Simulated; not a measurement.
# Ag2F8Au2, r2SCAN: a self-consistent calculation at fixed positions

Program: an electronic-structure code (development build), plane waves with its own PAW datasets. The cell is strained, with displaced atoms. It was generated, and needn't be a real material.

## Input

Lengths are in Å, energies in eV and positions fractional. Keys for the starting density, mixing and convergence are left out.

```yaml
crystal:
  lattice:
    - [0.017716, 5.882913, -0.112145]
    - [5.823945, 0.017716, -0.148791]
    - [3.05979, 3.055049, -5.737084]
  atoms:
    - { symbol: Ag, position: [0.270107, 0.259816, 0.487904] }
    - { symbol: Ag, position: [0.753606, 0.760803, 0.491842] }
    - { symbol: F, position: [0.545748, 0.054807, 0.233717] }
    - { symbol: F, position: [0.046409, 0.212372, 0.225368] }
    - { symbol: F, position: [0.206499, 0.721733, 0.242292] }
    - { symbol: F, position: [0.724708, 0.549118, 0.238771] }
    - { symbol: F, position: [0.947056, 0.779068, 0.764161] }
    - { symbol: F, position: [0.453971, 0.955513, 0.75034] }
    - { symbol: F, position: [0.290931, 0.447717, 0.764263] }
    - { symbol: F, position: [0.784083, 0.292084, 0.763189] }
    - { symbol: Au, position: [0.503602, 0.990826, 0.999693] }
    - { symbol: Au, position: [0.986517, 0.480977, 0.016894] }
kpoints:
  mp_grid: { grid: [4, 4, 3], shift: [0.5, 0.0, 0.5] }
magnetization:
  spin_polarized: false
scf:
  occupations: { method: fermi_dirac }
  lower_state_search: "off"
hamiltonian:
  pseudopotentials: { kind: paw }
  xc: r2scan
basis:
  ecutwfc: 500
```

## Result

- Free energy: -48004.1573 eV per cell, -4000.3464 eV per atom (its zero depends on the PAW datasets)
- Energy extrapolated to zero smearing: -48004.1572 eV per cell
- Valence electrons: 132
- k-points at the start of the run: 24
- Spin: not polarised

Electrons near each atom are the smooth valence density's integral over a sphere (radii in Å: Ag 1.40, F 0.96, Au 1.40). The spheres may overlap, only waves up to 11 Å⁻¹ are summed, and the values aren't ionic charges.

| Atom | Electrons |
|---|---|
| Ag 1 | 17.68 |
| Ag 2 | 17.70 |
| F 3 | 6.68 |
| F 4 | 6.82 |
| F 5 | 6.76 |
| F 6 | 6.76 |
| F 7 | 6.69 |
| F 8 | 6.66 |
| F 9 | 6.68 |
| F 10 | 6.73 |
| Au 11 | 18.23 |
| Au 12 | 18.53 |

Long-wave Fourier components of the smooth valence density, as the integral over the cell of the density times exp(-iG·r), in electrons:

| h k l | d, Å | Re | Im |
|---|---|---|---|
| 0 0 1 | 5.598 | 3.10 | -3.60 |
| 1 0 1 | 5.288 | 1.94 | -0.86 |
| 0 1 1 | 5.272 | -0.63 | -0.85 |
| 1 0 0 | 5.127 | -1.38 | 2.25 |
| 0 1 0 | 5.060 | 0.07 | -1.25 |
| 1 1 1 | 4.145 | -10.3 | -4.65 |
| 1 -1 0 | 4.126 | -10.6 | -0.39 |
| 1 1 2 | 3.435 | -54.6 | 0.90 |
| 1 -1 -1 | 3.336 | -51.6 | 1.90 |
| 1 -1 1 | 3.307 | -52.3 | 2.06 |
| 1 1 0 | 3.237 | -52.2 | 1.00 |
| 0 1 2 | 3.216 | -0.15 | 0.30 |
| 1 0 2 | 3.206 | -1.07 | -1.46 |
| 1 0 -1 | 3.099 | 2.29 | 3.39 |

This state isn't known to be the ground state.
